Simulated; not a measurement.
# In9Cs3, PBE: a self-consistent calculation at fixed positions

Program: an electronic-structure code (development build), plane waves with its own PAW datasets. The cell matches entry 1524224 of the Crystallography Open Database, at 0.992 times its volume per atom.

## Input

Lengths are in Å, energies in eV and positions fractional. Keys for the starting density, mixing and convergence are left out.

```yaml
crystal:
  lattice:
    - [0.0, 7.028398, 0.0]
    - [7.028398, 0.0, 0.0]
    - [3.514199, 3.514199, -8.379322]
  atoms:
    - { symbol: In, position: [0.6084, 0.305, 0.7832] }
    - { symbol: In, position: [0.695, 0.3916, 0.2168] }
    - { symbol: In, position: [0.6084, 0.9118, 0.7832] }
    - { symbol: In, position: [0.0882, 0.3916, 0.2168] }
    - { symbol: In, position: [0.5, 0.5, 0.0] }
    - { symbol: In, position: [0.7792, 0.5726, 0.4416] }
    - { symbol: In, position: [0.4274, 0.2208, 0.5584] }
    - { symbol: In, position: [0.7792, 0.9858, 0.4416] }
    - { symbol: In, position: [0.0142, 0.2208, 0.5584] }
    - { symbol: Cs, position: [0.1278, 0.6278, 0.7444] }
    - { symbol: Cs, position: [0.3722, 0.8722, 0.2556] }
    - { symbol: Cs, position: [0.0, 0.0, 0.0] }
kpoints:
  mp_grid: { grid: [3, 3, 2], shift: [0.5, 0.5, 0.5] }
magnetization:
  spin_polarized: false
scf:
  occupations: { method: fermi_dirac }
  lower_state_search: "off"
hamiltonian:
  pseudopotentials: { kind: paw }
  xc: pbe
basis:
  ecutwfc: 420
```

## Result

- Free energy: -67394.6624 eV per cell, -5616.2219 eV per atom (its zero depends on the PAW datasets)
- Energy extrapolated to zero smearing: -67394.6467 eV per cell
- Valence electrons: 144
- k-points at the start of the run: 6
- Spin: not polarised

Electrons near each atom are the smooth valence density's integral over a sphere (radii in Å: In 1.40, Cs 1.40). The spheres may overlap, only waves up to 11 Å⁻¹ are summed, and the values aren't ionic charges.

| Atom | Electrons |
|---|---|
| In 1 | 11.51 |
| In 2 | 11.51 |
| In 3 | 11.52 |
| In 4 | 11.52 |
| In 5 | 11.54 |
| In 6 | 11.47 |
| In 7 | 11.47 |
| In 8 | 11.47 |
| In 9 | 11.47 |
| Cs 10 | 6.69 |
| Cs 11 | 6.69 |
| Cs 12 | 6.69 |

Long-wave Fourier components of the smooth valence density, as its integral over the cell times exp(-iG·r), in electrons:

| h k l | d, Å | Re | Im |
|---|---|---|---|
| 0 0 1 | 8.379 | -15.8 | 0.00 |
| 0 1 0 | 6.481 | -11.2 | -25.6 |
| 0 1 1 | 6.481 | -11.2 | 25.6 |
| 1 0 0 | 6.481 | -11.2 | 25.6 |
| 1 0 1 | 6.481 | -11.2 | -25.6 |
| 1 1 1 | 4.970 | 2.30 | 0.00 |
| 1 -1 0 | 4.970 | 2.30 | 0.00 |
| 0 1 2 | 4.373 | -11.8 | 4.24 |
| 0 1 -1 | 4.373 | -11.8 | -4.25 |
| 1 0 2 | 4.373 | -11.8 | -4.24 |
| 1 0 -1 | 4.373 | -11.8 | 4.25 |
| 1 1 0 | 4.274 | 2.52 | 0.00 |
| 1 -1 1 | 4.274 | 2.50 | 0.00 |
| 1 -1 -1 | 4.274 | 2.50 | 0.00 |

This state isn't known to be the ground state.
